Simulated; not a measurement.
# Ir4Gd2, r2SCAN: a self-consistent calculation at fixed positions

Program: an electronic-structure code (development build), plane waves with its own PAW datasets. The cell is a known structure type with other elements put in, at an estimated volume. It was generated, and needn't be a real material.

## Input

Lengths are in Å, energies in eV and positions fractional. Keys for the starting density, mixing and convergence are left out.

```yaml
crystal:
  lattice:
    - [0.0, 3.902366, 3.902366]
    - [3.902366, 0.0, 3.902366]
    - [3.902366, 3.902366, 0.0]
  atoms:
    - { symbol: Ir, position: [0.625, 0.625, 0.625] }
    - { symbol: Ir, position: [0.125, 0.625, 0.625] }
    - { symbol: Ir, position: [0.625, 0.625, 0.125] }
    - { symbol: Ir, position: [0.625, 0.125, 0.625] }
    - { symbol: Gd, position: [0.0, 0.0, 0.0] }
    - { symbol: Gd, position: [0.25, 0.25, 0.25] }
kpoints:
  mp_grid: { grid: [4, 4, 4], shift: [0.0, 0.0, 0.0] }
magnetization:
  spin_polarized: false
scf:
  occupations: { method: fermi_dirac }
hamiltonian:
  pseudopotentials: { kind: paw }
  xc: r2scan
basis:
  ecutwfc: 500
```

## Result

- Free energy: -66475.4859 eV per cell, -11079.2476 eV per atom (its zero depends on the PAW datasets)
- Energy extrapolated to zero smearing: -66475.2694 eV per cell
- Valence electrons: 104
- k-points at the start of the run: 36 (the crystal's symmetry wasn't imposed)
- Spin: not polarised

Electrons near each atom are the smooth valence density's integral over a sphere (radii in Å: Ir 1.40, Gd 1.40). The spheres may overlap, only waves up to 11 Å⁻¹ are summed, and the values aren't ionic charges.

| Atom | Electrons |
|---|---|
| Ir 1 | 15.94 |
| Ir 2 | 15.94 |
| Ir 3 | 15.94 |
| Ir 4 | 15.94 |
| Gd 5 | 15.84 |
| Gd 6 | 15.84 |

Long-wave Fourier components of the smooth valence density, as its integral over the cell times exp(-iG·r), in electrons:

| h k l | d, Å | Re | Im |
|---|---|---|---|
| 0 0 1 | 4.506 | -5.08 | 5.08 |
| 0 1 0 | 4.506 | -5.08 | 5.08 |
| 1 0 0 | 4.506 | -5.08 | 5.08 |
| 1 1 1 | 4.506 | -5.08 | -5.08 |
| 0 1 -1 | 2.759 | 19.3 | 0.00 |
| 1 0 -1 | 2.759 | 19.3 | 0.00 |
| 1 1 2 | 2.759 | 19.3 | 0.00 |
| 1 2 1 | 2.759 | 19.3 | 0.00 |
| 1 -1 0 | 2.759 | 19.3 | 0.00 |
| 2 1 1 | 2.759 | 19.3 | 0.00 |
| 0 1 2 | 2.353 | 18.8 | 18.8 |
| 0 2 1 | 2.353 | 18.8 | 18.8 |
| 1 0 2 | 2.353 | 18.8 | 18.8 |
| 1 1 -1 | 2.353 | 18.8 | -18.8 |

This state isn't known to be the ground state.
